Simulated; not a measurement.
# Er2P2O8Pt, PBE: a self-consistent calculation at fixed positions

Program: an electronic-structure code (development build), plane waves with its own PAW datasets. The cell is a crystal's, with a point defect. It was generated, and needn't be a real material.

## Input

Lengths are in Å, energies in eV and positions fractional. Keys for the starting density, mixing and convergence are left out.

```yaml
crystal:
  lattice:
    - [-3.652229, 3.593766, 3.031442]
    - [3.425802, -3.591215, 2.769856]
    - [3.452908, 3.391894, -3.028528]
  atoms:
    - { symbol: Er, position: [0.829616, 0.106397, 0.754391] }
    - { symbol: Er, position: [0.099425, 0.832939, 0.249622] }
    - { symbol: P, position: [0.652511, 0.406224, 0.259313] }
    - { symbol: P, position: [0.396919, 0.625324, 0.794405] }
    - { symbol: O, position: [0.314722, 0.265782, 0.074184] }
    - { symbol: O, position: [0.200888, 0.633821, 0.934238] }
    - { symbol: O, position: [0.699576, 0.259309, 0.445669] }
    - { symbol: O, position: [0.226128, 0.306249, 0.60621] }
    - { symbol: O, position: [0.696117, 0.767852, 0.909641] }
    - { symbol: O, position: [0.780843, 0.75426, 0.445141] }
    - { symbol: O, position: [0.391441, 0.835828, 0.594263] }
    - { symbol: O, position: [0.805789, 0.364508, 0.096281] }
    - { symbol: Pt, position: [0.104833, 0.368113, 0.30023] }
kpoints:
  mp_grid: { grid: [4, 4, 4], shift: [0.0, 0.5, 0.5] }
magnetization:
  spin_polarized: false
scf:
  occupations: { method: fermi_dirac }
  lower_state_search: "off"
hamiltonian:
  pseudopotentials: { kind: paw }
  xc: pbe
basis:
  ecutwfc: 420
```

## Result

- Free energy: -42744.3587 eV per cell, -3288.0276 eV per atom (its zero depends on the PAW datasets)
- Energy extrapolated to zero smearing: -42743.7918 eV per cell
- Valence electrons: 120
- k-points at the start of the run: 32
- Spin: not polarised

Electrons near each atom are the smooth valence density's integral over a sphere (radii in Å: Er 1.40, P 1.39, O 0.95, Pt 1.40). The spheres may overlap, only waves up to 11 Å⁻¹ are summed, and the values aren't ionic charges.

| Atom | Electrons |
|---|---|
| Er 1 | 20.72 |
| Er 2 | 20.45 |
| P 3 | 9.40 |
| P 4 | 10.49 |
| O 5 | 5.85 |
| O 6 | 5.87 |
| O 7 | 5.88 |
| O 8 | 6.21 |
| O 9 | 6.15 |
| O 10 | 5.91 |
| O 11 | 5.87 |
| O 12 | 6.22 |
| Pt 13 | 18.11 |

Long-wave Fourier components of the smooth valence density, as its integral over the cell times exp(-iG·r), in electrons:

| h k l | d, Å | Re | Im |
|---|---|---|---|
| 1 -1 0 | 5.037 | -5.73 | 17.2 |
| 0 0 1 | 4.755 | -3.48 | -11.6 |
| 1 0 -1 | 4.600 | 21.0 | 18.1 |
| 0 1 -1 | 4.460 | -8.23 | -12.3 |
| 1 0 0 | 4.450 | 25.7 | -1.15 |
| 0 1 0 | 4.265 | 2.71 | -5.84 |
| 1 -1 1 | 3.489 | -30.0 | -1.34 |
| 1 -1 -1 | 3.428 | 30.9 | -3.69 |
| 1 1 -1 | 2.894 | 4.85 | -3.79 |
| 2 -1 -1 | 2.850 | -5.65 | 5.64 |
| 2 -1 0 | 2.830 | -9.67 | 0.91 |
| 1 -2 1 | 2.751 | -11.2 | 11.1 |
| 1 0 -2 | 2.747 | -15.5 | -3.10 |
| 0 1 -2 | 2.732 | -4.43 | 6.42 |

This state isn't known to be the ground state.
